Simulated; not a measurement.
# CuCoO2P, r2SCANh: a self-consistent calculation at fixed positions

Program: an electronic-structure code (development build), plane waves with its own PAW datasets. The cell is a crystal's, with a point defect. It was generated, and needn't be a real material.

## Input

Lengths are in Å, energies in eV and positions fractional. Keys for the starting density, mixing and convergence are left out.

```yaml
crystal:
  lattice:
    - [0.789061, -3.186131, -0.003796]
    - [0.766474, -1.505146, -2.771034]
    - [5.974723, 3.156259, 0.040887]
  atoms:
    - { symbol: Cu, position: [0.970492, 0.004637, 0.990583], spin: 1.0 }
    - { symbol: Co, position: [0.979808, 0.499286, 0.493891], spin: -3.0 }
    - { symbol: O, position: [0.198526, 0.906116, 0.323498] }
    - { symbol: O, position: [0.767424, 0.135352, 0.676644] }
    - { symbol: P, position: [0.463272, 0.744287, 0.734624] }
kpoints:
  mp_grid: { grid: [4, 4, 2], shift: [0, 0, 0] }
magnetization:
  spin_polarized: true
scf:
  occupations: { method: fermi_dirac }
hamiltonian:
  pseudopotentials: { kind: paw }
  xc: r2scanh
basis:
  ecutwfc: 500
```

## Result

The hybrid ran on the mesh above. Its free energy and density were then corrected to a 7×6×3 mesh, by adding the change that an r2SCAN run showed between the two meshes.

- Free energy: -13650.4299 eV per cell, -2730.0860 eV per atom (its zero depends on the PAW datasets)
- Valence electrons: 53
- k-points at the start of the run: 20
- Spin: collinear
- Total spin moment of the cell: about -2.4 μB

Electrons near each atom are the smooth valence density's integral over a sphere (radii in Å: Cu 1.40, Co 1.39, O 0.95, P 1.39). The spheres may overlap, only waves up to 11 Å⁻¹ are summed, and the values aren't ionic charges. The spin moments are the program's own, from other spheres that don't overlap.

| Atom | Electrons | Spin moment, μB |
|---|---|---|
| Cu 1 | 18.50 | -0.03 |
| Co 2 | 16.61 | -2.09 |
| O 3 | 5.58 | -0.18 |
| O 4 | 5.86 | 0.02 |
| P 5 | 5.43 | 0.01 |

Long-wave Fourier components of the smooth valence density, as its integral over the cell times exp(-iG·r), in electrons:

| h k l | d, Å | Re | Im |
|---|---|---|---|
| 0 0 1 | 6.502 | -3.35 | 4.16 |
| 0 0 2 | 3.251 | 20.4 | 2.60 |
| 1 1 0 | 2.803 | 9.11 | -0.99 |
| 1 0 -1 | 2.795 | 8.25 | 2.91 |
| 0 1 0 | 2.771 | 8.21 | 0.21 |
| 1 1 -1 | 2.724 | 25.8 | 2.29 |
| 1 0 0 | 2.721 | 25.9 | 3.85 |
| 0 1 1 | 2.679 | 26.3 | 0.42 |
| 1 1 1 | 2.446 | 18.0 | 5.09 |
| 1 0 -2 | 2.438 | 18.4 | 0.81 |
| 0 1 -1 | 2.437 | 18.2 | -0.61 |
| 1 1 -2 | 2.297 | -4.86 | 0.59 |
| 1 0 1 | 2.297 | -4.94 | 0.03 |
| 0 1 2 | 2.260 | -4.73 | 0.63 |

This state isn't known to be the ground state. A hybrid can settle in a wrong state on a partly filled d or f shell, so these values are doubtful.
